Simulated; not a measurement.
# Al2B2Br2, Hartree-Fock: a self-consistent calculation at fixed positions

Program: an electronic-structure code (development build), plane waves with its own PAW datasets. The cell is a known structure type with other elements put in, at an estimated volume. It was generated, and needn't be a real material.

## Input

Lengths are in Å, energies in eV and positions fractional. Keys for the starting density, mixing and convergence are left out.

```yaml
crystal:
  lattice:
    - [3.71114, 0.0, 0.0]
    - [0.0, 3.700889, 0.0]
    - [0.0, 0.0, 7.863107]
  atoms:
    - { symbol: Al, position: [0.0, 0.5, 0.07] }
    - { symbol: Al, position: [0.5, 0.0, 0.93] }
    - { symbol: B, position: [0.0, 0.0, 0.94] }
    - { symbol: B, position: [0.5, 0.5, 0.06] }
    - { symbol: Br, position: [0.0, 0.0, 0.3] }
    - { symbol: Br, position: [0.5, 0.5, 0.7] }
kpoints:
  mp_grid: { grid: [3, 3, 2], shift: [0, 0, 0] }
magnetization:
  spin_polarized: false
scf:
  occupations: { method: fermi_dirac }
hamiltonian:
  pseudopotentials: { kind: paw }
  xc: hf
basis:
  ecutwfc: 420
```

## Result

The hybrid ran on the mesh above. Its free energy and density were then corrected to a 5×5×3 mesh, by adding the change that a PBE run showed between the two meshes.

- Free energy: -6835.6444 eV per cell, -1139.2741 eV per atom (its zero depends on the PAW datasets)
- Valence electrons: 26
- k-points at the start of the run: 8
- Spin: not polarised

Electrons near each atom are the smooth valence density's integral over a sphere (radii in Å: Al 1.40, B 1.15, Br 1.40). The spheres may overlap, only waves up to 11 Å⁻¹ are summed, and the values aren't ionic charges.

| Atom | Electrons |
|---|---|
| Al 1 | 3.20 |
| Al 2 | 3.20 |
| B 3 | 3.04 |
| B 4 | 3.04 |
| Br 5 | 6.16 |
| Br 6 | 6.16 |

Long-wave Fourier components of the smooth valence density, as its integral over the cell times exp(-iG·r), in electrons:

| h k l | d, Å | Re | Im |
|---|---|---|---|
| 0 0 1 | 7.863 | 5.33 | 0.00 |
| 0 0 2 | 3.932 | -2.35 | 0.00 |
| 1 0 1 | 3.356 | 0.00 | -5.86 |
| 1 0 -1 | 3.356 | 0.00 | 5.86 |
| 0 1 1 | 3.349 | 0.00 | -4.83 |
| 0 1 -1 | 3.349 | 0.00 | 4.83 |
| 1 0 2 | 2.699 | 0.00 | 3.79 |
| 1 0 -2 | 2.699 | 0.00 | -3.79 |
| 0 1 2 | 2.695 | 0.00 | 4.77 |
| 0 1 -2 | 2.695 | 0.00 | -4.77 |
| 0 0 3 | 2.621 | 4.94 | 0.00 |
| 1 1 0 | 2.620 | 5.89 | 0.00 |
| 1 -1 0 | 2.620 | 5.89 | 0.00 |
| 1 1 1 | 2.486 | 0.44 | 0.00 |

This state isn't known to be the ground state.
